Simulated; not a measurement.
# Ga2H2Ge2Ni2, PBE with spin-orbit coupling: a self-consistent calculation at fixed positions

Program: an electronic-structure code (development build), plane waves with its own PAW datasets. The cell is a known structure type with other elements put in, at an estimated volume. It was generated, and needn't be a real material.

## Input

Lengths are in Å, energies in eV and positions fractional. Keys for the starting density, mixing and convergence are left out.

```yaml
crystal:
  lattice:
    - [1.88179824, 3.25936649, 0.0]
    - [-1.88179824, 3.25936649, 0.0]
    - [0.0, 0.0, 8.70335784]
  atoms:
    - { symbol: Ga, position: [0.6667, 0.6666, 0.2826] }
    - { symbol: Ga, position: [0.6667, 0.6666, 0.7826] }
    - { symbol: H, position: [0.6667, 0.6666, 0.46465] }
    - { symbol: H, position: [0.6667, 0.6666, 0.96465] }
    - { symbol: Ge, position: [0.3333, 0.3334, 0.21215] }
    - { symbol: Ge, position: [0.3333, 0.3334, 0.71215] }
    - { symbol: Ni, position: [0.0, 0.0, 0.0], spin: 2, spin_axis: [0.0, 0.0, 1.0] }
    - { symbol: Ni, position: [0.0, 0.0, 0.5], spin: 2, spin_axis: [0.0, 0.0, 1.0] }
kpoints:
  mp_grid: { grid: [6, 6, 2], shift: [0.0, 0.0, 0.5] }
magnetization:
  noncollinear: true
  spin_orbit: true
scf:
  occupations: { method: fermi_dirac }
hamiltonian:
  pseudopotentials: { kind: paw_fr }
  xc: pbe
basis:
  ecutwfc: 420
```

## Result

- Free energy: -27862.3813 eV per cell, -3482.7977 eV per atom (its zero depends on the PAW datasets)
- Energy extrapolated to zero smearing: -27862.3002 eV per cell
- Valence electrons: 92
- k-points at the start of the run: 36
- Spin: spinor wavefunctions, with every site's spin moment under 0.01 μB

Electrons near each atom are the smooth valence density's integral over a sphere (radii in Å: Ga 1.40, H 0.66, Ge 1.40, Ni 1.38). The spheres may overlap, only waves up to 11 Å⁻¹ are summed, and the values aren't ionic charges.

| Atom | Electrons |
|---|---|
| Ga 1 | 12.68 |
| Ga 2 | 12.68 |
| H 3 | 0.65 |
| H 4 | 0.65 |
| Ge 5 | 13.24 |
| Ge 6 | 13.24 |
| Ni 7 | 17.11 |
| Ni 8 | 17.11 |

Long-wave Fourier components of the smooth valence density, as its integral over the cell times exp(-iG·r), in electrons:

| h k l | d, Å | Re | Im |
|---|---|---|---|
| 0 0 2 | 4.352 | -7.43 | -1.31 |
| 0 1 0 | 3.259 | 7.92 | 0.11 |
| 1 0 0 | 3.259 | 7.94 | 0.11 |
| 1 1 0 | 3.259 | 7.94 | -0.11 |
| 0 1 2 | 2.609 | 27.1 | 1.73 |
| 0 1 -2 | 2.609 | 53.5 | 0.82 |
| 1 0 2 | 2.609 | 27.1 | 1.73 |
| 1 0 -2 | 2.609 | 53.5 | 0.82 |
| 1 1 2 | 2.609 | 53.5 | -0.82 |
| 1 1 -2 | 2.609 | 27.1 | -1.73 |
| 0 0 4 | 2.176 | 42.4 | 2.75 |
| 1 2 0 | 1.882 | 47.6 | 0.00 |
| 1 -1 0 | 1.882 | 47.6 | 0.00 |
| 2 1 0 | 1.882 | 47.6 | 0.00 |

This state isn't known to be the ground state.
